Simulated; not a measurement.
# Ag5Ba2LaS6, PBE: a self-consistent calculation at fixed positions

Program: an electronic-structure code (development build), plane waves with its own PAW datasets. The cell is strained, with displaced atoms. It was generated, and needn't be a real material.

## Input

Lengths are in Å, energies in eV and positions fractional. Keys for the starting density, mixing and convergence are left out.

```yaml
crystal:
  lattice:
    - [-0.000889, 4.082982, -0.00642]
    - [6.781997, -2.042952, -0.019625]
    - [0.953537, 0.016764, -10.900099]
  atoms:
    - { symbol: Ag, position: [0.030151, 0.047889, 0.736027] }
    - { symbol: Ag, position: [0.969872, 0.957697, 0.256228] }
    - { symbol: Ag, position: [0.979303, 0.982477, 0.000995] }
    - { symbol: Ba, position: [0.242277, 0.491715, 0.286518] }
    - { symbol: Ba, position: [0.742059, 0.490175, 0.710024] }
    - { symbol: La, position: [0.511632, 0.999644, 0.499477] }
    - { symbol: S, position: [0.162172, 0.30804, 0.892985] }
    - { symbol: S, position: [0.845659, 0.691256, 0.103052] }
    - { symbol: S, position: [0.13154, 0.262089, 0.551582] }
    - { symbol: S, position: [0.865606, 0.730369, 0.446154] }
    - { symbol: Ag, position: [0.346341, 0.7078, 0.967455] }
    - { symbol: Ag, position: [0.630506, 0.291897, 0.043474] }
    - { symbol: S, position: [0.398481, 0.820679, 0.734098] }
    - { symbol: S, position: [0.580288, 0.167885, 0.25232] }
kpoints:
  mp_grid: { grid: [5, 3, 2], shift: [0.0, 0.0, 0.0] }
magnetization:
  spin_polarized: false
scf:
  occupations: { method: fermi_dirac }
  lower_state_search: "off"
hamiltonian:
  pseudopotentials: { kind: paw }
  xc: pbe
basis:
  ecutwfc: 420
```

## Result

- Free energy: -61528.1021 eV per cell, -4394.8644 eV per atom (its zero depends on the PAW datasets)
- Energy extrapolated to zero smearing: -61528.1020 eV per cell
- Valence electrons: 162
- k-points at the start of the run: 16
- Spin: not polarised

Electrons near each atom are the smooth valence density's integral over a sphere (radii in Å: Ag 1.40, Ba 1.40, La 1.40, S 1.32). The spheres may overlap, only waves up to 11 Å⁻¹ are summed, and the values aren't ionic charges.

| Atom | Electrons |
|---|---|
| Ag 1 | 18.22 |
| Ag 2 | 18.23 |
| Ag 3 | 18.36 |
| Ba 4 | 7.41 |
| Ba 5 | 7.42 |
| La 6 | 8.31 |
| S 7 | 5.44 |
| S 8 | 5.62 |
| S 9 | 5.50 |
| S 10 | 5.44 |
| Ag 11 | 18.10 |
| Ag 12 | 18.12 |
| S 13 | 5.44 |
| S 14 | 5.53 |

Long-wave Fourier components of the smooth valence density, as the integral over the cell of the density times exp(-iG·r), in electrons:

| h k l | d, Å | Re | Im |
|---|---|---|---|
| 0 0 1 | 10.897 | 34.8 | -1.46 |
| 0 1 0 | 6.754 | 34.7 | 0.60 |
| 0 1 1 | 5.988 | 1.24 | 1.98 |
| 0 1 -1 | 5.521 | -2.32 | 2.50 |
| 0 0 2 | 5.448 | 9.14 | -4.68 |
| 0 1 2 | 4.441 | -21.3 | 2.46 |
| 0 1 -2 | 4.065 | 1.32 | 4.86 |
| 1 -1 0 | 3.909 | 23.9 | -0.39 |
| 1 0 0 | 3.908 | 22.1 | 0.50 |
| 1 0 1 | 3.713 | 9.90 | 0.76 |
| 1 -1 -1 | 3.707 | 8.43 | -1.28 |
| 1 -1 1 | 3.653 | -7.21 | -1.37 |
| 1 0 -1 | 3.645 | -11.5 | -0.45 |
| 0 0 3 | 3.632 | 36.2 | -1.97 |

This state isn't known to be the ground state.
